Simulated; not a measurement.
# BiS2, PBE0: a self-consistent calculation at fixed positions

Program: an electronic-structure code (development build), plane waves with its own PAW datasets. The cell is a crystal's, with a point defect. It was generated, and needn't be a real material.

## Input

Lengths are in Å, energies in eV and positions fractional. Keys for the starting density, mixing and convergence are left out.

```yaml
crystal:
  lattice:
    - [2.010546, 3.482319, 1.5e-05]
    - [-2.010525, 3.482307, 2.6e-05]
    - [-2.6e-05, -2.3215, 7.142959]
  atoms:
    - { symbol: Bi, position: [0.02, 0.855723, 0.981755] }
    - { symbol: S, position: [0.15832, 0.282162, 0.767444] }
    - { symbol: S, position: [0.696698, 0.638142, 0.184599] }
kpoints:
  mp_grid: { grid: [3, 3, 2], shift: [0, 0, 0] }
magnetization:
  spin_polarized: false
scf:
  occupations: { method: fermi_dirac }
hamiltonian:
  pseudopotentials: { kind: paw }
  xc: pbe0
basis:
  ecutwfc: 420
```

## Result

The hybrid ran on the mesh above. Its free energy and density were then corrected to a 5×5×3 mesh, by adding the change that a PBE run showed between the two meshes.

- Free energy: -14201.9078 eV per cell, -4733.9693 eV per atom (its zero depends on the PAW datasets)
- Valence electrons: 27
- k-points at the start of the run: 10
- Spin: not polarised

Electrons near each atom are the smooth valence density's integral over a sphere (radii in Å: Bi 1.40, S 1.32). The spheres may overlap, only waves up to 11 Å⁻¹ are summed, and the values aren't ionic charges.

| Atom | Electrons |
|---|---|
| Bi 1 | 12.76 |
| S 2 | 5.30 |
| S 3 | 5.20 |

Long-wave Fourier components of the smooth valence density, as its integral over the cell times exp(-iG·r), in electrons:

| h k l | d, Å | Re | Im |
|---|---|---|---|
| 0 0 1 | 7.143 | 15.5 | 1.92 |
| 0 0 2 | 3.571 | 3.53 | 0.43 |
| 1 0 0 | 3.437 | 9.45 | -0.69 |
| 0 1 0 | 3.437 | 2.69 | 6.17 |
| 1 1 -1 | 3.437 | 7.39 | 5.72 |
| 1 0 -1 | 3.312 | 2.99 | -3.75 |
| 1 1 0 | 3.312 | 1.72 | 2.33 |
| 0 1 -1 | 3.312 | 0.01 | 5.56 |
| 0 1 1 | 2.920 | 7.51 | 7.78 |
| 1 0 1 | 2.920 | 11.6 | 2.74 |
| 1 1 -2 | 2.920 | 11.0 | 5.91 |
| 1 1 1 | 2.703 | 2.74 | 3.52 |
| 1 0 -2 | 2.703 | 3.94 | -2.82 |
| 0 1 -2 | 2.703 | 5.07 | 4.37 |

This state isn't known to be the ground state.
